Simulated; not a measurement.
# NiSn, PBE: a self-consistent calculation at fixed positions

Program: an electronic-structure code (development build), plane waves with its own PAW datasets. The cell is a known structure type with other elements put in, at an estimated volume. It was generated, and needn't be a real material.

## Input

Lengths are in Å, energies in eV and positions fractional. Keys for the starting density, mixing and convergence are left out.

```yaml
crystal:
  lattice:
    - [3.156795, 0.0, 0.0]
    - [0.0, 3.156795, 0.0]
    - [0.0, 0.0, 3.156795]
  atoms:
    - { symbol: Ni, position: [0.5, 0.5, 0.5] }
    - { symbol: Sn, position: [0.0, 0.0, 0.0] }
kpoints:
  mp_grid: { grid: [6, 6, 6], shift: [0.5, 0.5, 0.5] }
magnetization:
  spin_polarized: false
scf:
  occupations: { method: fermi_dirac }
  lower_state_search: "off"
hamiltonian:
  pseudopotentials: { kind: paw }
  xc: pbe
basis:
  ecutwfc: 420
```

## Result

- Free energy: -11863.8833 eV per cell, -5931.9417 eV per atom (its zero depends on the PAW datasets)
- Energy extrapolated to zero smearing: -11863.8645 eV per cell
- Valence electrons: 32
- k-points at the start of the run: 10
- Spin: not polarised

Electrons near each atom are the smooth valence density's integral over a sphere (radii in Å: Ni 1.38, Sn 1.40). The spheres may overlap, only waves up to 11 Å⁻¹ are summed, and the values aren't ionic charges.

| Atom | Electrons |
|---|---|
| Ni 1 | 17.73 |
| Sn 2 | 12.41 |

Long-wave Fourier components of the smooth valence density, as the integral over the cell of the density times exp(-iG·r), in electrons:

| h k l | d, Å | Re | Im |
|---|---|---|---|
| 0 0 1 | 3.157 | -5.48 | 0.00 |
| 0 1 0 | 3.157 | -5.48 | 0.00 |
| 1 0 0 | 3.157 | -5.48 | 0.00 |
| 0 1 1 | 2.232 | 17.4 | 0.00 |
| 0 1 -1 | 2.232 | 17.4 | 0.00 |
| 1 0 1 | 2.232 | 17.4 | 0.00 |
| 1 0 -1 | 2.232 | 17.4 | 0.00 |
| 1 1 0 | 2.232 | 17.4 | 0.00 |
| 1 -1 0 | 2.232 | 17.4 | 0.00 |
| 1 1 1 | 1.823 | -5.09 | 0.00 |
| 1 1 -1 | 1.823 | -5.09 | 0.00 |
| 1 -1 1 | 1.823 | -5.09 | 0.00 |
| 1 -1 -1 | 1.823 | -5.09 | 0.00 |
| 0 0 2 | 1.578 | 12.0 | 0.00 |

This state isn't known to be the ground state. Spin polarisation was switched off, and a magnetic state may lie much lower.
